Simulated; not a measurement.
# AgCrSe2, a composed functional with spin-orbit coupling: a self-consistent calculation at fixed positions

Program: an electronic-structure code (development build), plane waves with its own PAW datasets. The cell is strained, with displaced atoms. It was generated, and needn't be a real material.

## Input

Lengths are in Å, energies in eV and positions fractional. Keys for the starting density, mixing and convergence are left out.

```yaml
crystal:
  lattice:
    - [1.772972, 3.148442, 0.004315]
    - [-1.816614, 3.173638, 0.021788]
    - [-1.835252, 1.094898, 7.209083]
  atoms:
    - { symbol: Ag, position: [0.194179, 0.651771, 0.467196] }
    - { symbol: Cr, position: [0.997832, 0.975364, 0.011269], spin: 3, spin_axis: [-0.24408, 0.14561, 0.95876] }
    - { symbol: Se, position: [0.3096, 0.466473, 0.812697] }
    - { symbol: Se, position: [0.724081, 0.539899, 0.205282] }
kpoints:
  mp_grid: { grid: [4, 4, 2], shift: [0, 0, 0] }
magnetization:
  noncollinear: true
  spin_orbit: true
scf:
  occupations: { method: fermi_dirac, width: 0.0181 }
hamiltonian:
  pseudopotentials: { kind: paw_fr }
  xc:
    exchange: hjs_pbesol
    correlation: pbesol
    exx: { coeff: 0.3, omega: 0.167 }
basis:
  ecutwfc: 420
```

## Result

The hybrid ran on the mesh above. Its free energy and density were then corrected to a 6×6×3 mesh, by adding the change that a PBEsol run showed between the two meshes.

- Free energy: -21787.2362 eV per cell, -5446.8091 eV per atom (its zero depends on the PAW datasets)
- Valence electrons: 65
- k-points at the start of the run: 32
- Spin: spinor wavefunctions
- Total spin moment of the cell: about (-0.7, 0.4, 2.9) μB

Electrons near each atom are the smooth valence density's integral over a sphere (radii in Å: Ag 1.40, Cr 1.40, Se 1.40). The spheres may overlap, only waves up to 11 Å⁻¹ are summed, and the values aren't ionic charges. The spin moments are the program's own, under a smooth weight round each atom that overlaps its neighbours', so an atom can show some of a neighbour's spin and they needn't add up to the total.

| Atom | Electrons | Spin moment (x, y, z), μB |
|---|---|---|
| Ag 1 | 17.99 | 0.00, 0.00, -0.01 |
| Cr 2 | 13.31 | -0.69, 0.41, 2.72 |
| Se 3 | 15.20 | 0.01, -0.01, -0.06 |
| Se 4 | 15.23 | 0.01, 0.00, -0.02 |

Long-wave Fourier components of the smooth valence density, as its integral over the cell times exp(-iG·r), in electrons:

| h k l | d, Å | Re | Im |
|---|---|---|---|
| 0 0 1 | 7.196 | 5.46 | -5.01 |
| 0 0 2 | 3.598 | 4.41 | 6.35 |
| 1 1 0 | 3.124 | 17.6 | 12.2 |
| 0 1 1 | 3.113 | 16.7 | -7.83 |
| 1 0 0 | 3.069 | 8.02 | -11.3 |
| 1 1 1 | 3.040 | -15.7 | -7.14 |
| 0 1 0 | 3.005 | -19.4 | 12.2 |
| 1 0 -1 | 2.985 | -14.2 | 14.3 |
| 0 1 2 | 2.728 | 16.9 | 3.76 |
| 1 1 -1 | 2.718 | 19.3 | -7.36 |
| 1 0 1 | 2.685 | 18.8 | 6.71 |
| 1 1 2 | 2.560 | -1.94 | 14.2 |
| 0 1 -1 | 2.525 | 2.05 | -8.61 |
| 1 0 -2 | 2.525 | -0.17 | -9.76 |

This state isn't known to be the ground state.
